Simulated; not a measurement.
# Ta10Ga6, r2SCAN: a self-consistent calculation at fixed positions

Program: an electronic-structure code (development build), plane waves with its own PAW datasets. The cell is disordered. It was generated, and needn't be a real material.

## Input

Lengths are in Å, energies in eV and positions fractional. Keys for the starting density, mixing and convergence are left out.

```yaml
crystal:
  lattice:
    - [7.672134, -0.938555, -0.748328]
    - [0.513683, 5.638829, -0.812713]
    - [0.969655, -0.106417, 6.419244]
  atoms:
    - { symbol: Ta, position: [0.848195, 0.230749, 0.179559] }
    - { symbol: Ta, position: [0.952309, 0.89071, 0.440083] }
    - { symbol: Ta, position: [0.652716, 0.448656, 0.906777] }
    - { symbol: Ta, position: [0.418948, 0.884136, 0.247726] }
    - { symbol: Ta, position: [0.105889, 0.260519, 0.787077] }
    - { symbol: Ta, position: [0.259152, 0.81871, 0.634081] }
    - { symbol: Ta, position: [0.154586, 0.426405, 0.351646] }
    - { symbol: Ta, position: [0.438382, 0.255818, 0.584446] }
    - { symbol: Ta, position: [0.10955, 0.898072, 0.041171] }
    - { symbol: Ta, position: [0.653718, 0.601121, 0.414574] }
    - { symbol: Ga, position: [0.90893, 0.682919, 0.776463] }
    - { symbol: Ga, position: [0.456236, 0.315525, 0.196429] }
    - { symbol: Ga, position: [0.320605, 0.549915, 0.972951] }
    - { symbol: Ga, position: [0.513644, 0.836724, 0.864395] }
    - { symbol: Ga, position: [0.74241, 0.034695, 0.742773] }
    - { symbol: Ga, position: [0.849939, 0.333123, 0.575511] }
kpoints:
  mp_grid: { grid: [3, 3, 3], shift: [0.0, 0.5, 0.0] }
magnetization:
  spin_polarized: false
scf:
  occupations: { method: gaussian, width: 0.0753 }
  lower_state_search: "off"
hamiltonian:
  pseudopotentials: { kind: paw }
  xc: r2scan
basis:
  ecutwfc: 500
```

## Result

- Free energy: -122174.8302 eV per cell, -7635.9269 eV per atom (its zero depends on the PAW datasets)
- Energy extrapolated to zero smearing: -122174.8094 eV per cell
- Valence electrons: 208
- k-points at the start of the run: 14
- Spin: not polarised

Electrons near each atom are the smooth valence density's integral over a sphere (radii in Å: Ta 1.40, Ga 1.40). The spheres may overlap, only waves up to 11 Å⁻¹ are summed, and the values aren't ionic charges.

| Atom | Electrons |
|---|---|
| Ta 1 | 11.26 |
| Ta 2 | 11.35 |
| Ta 3 | 11.53 |
| Ta 4 | 11.43 |
| Ta 5 | 11.25 |
| Ta 6 | 11.35 |
| Ta 7 | 11.12 |
| Ta 8 | 11.26 |
| Ta 9 | 11.33 |
| Ta 10 | 11.30 |
| Ga 11 | 12.63 |
| Ga 12 | 12.73 |
| Ga 13 | 12.82 |
| Ga 14 | 12.66 |
| Ga 15 | 12.69 |
| Ga 16 | 13.02 |

Long-wave Fourier components of the smooth valence density, as its integral over the cell times exp(-iG·r), in electrons:

| h k l | d, Å | Re | Im |
|---|---|---|---|
| 1 0 0 | 7.754 | -4.63 | 1.51 |
| 0 0 1 | 6.417 | -1.64 | 16.9 |
| 0 1 0 | 5.661 | -7.66 | -2.88 |
| 1 0 1 | 5.076 | -25.0 | -1.72 |
| 1 0 -1 | 4.821 | 0.68 | -18.6 |
| 1 -1 0 | 4.592 | -2.94 | 1.46 |
| 0 1 -1 | 4.582 | 8.26 | 2.22 |
| 1 1 0 | 4.553 | 17.5 | -2.58 |
| 1 -1 1 | 4.024 | -2.55 | 2.99 |
| 0 1 1 | 3.974 | -11.6 | 13.2 |
| 2 0 0 | 3.877 | 4.12 | 16.4 |
| 1 1 -1 | 3.869 | 10.8 | 9.23 |
| 1 1 1 | 3.574 | 11.7 | -7.93 |
| 1 -1 -1 | 3.499 | 5.31 | 14.6 |

This state isn't known to be the ground state.
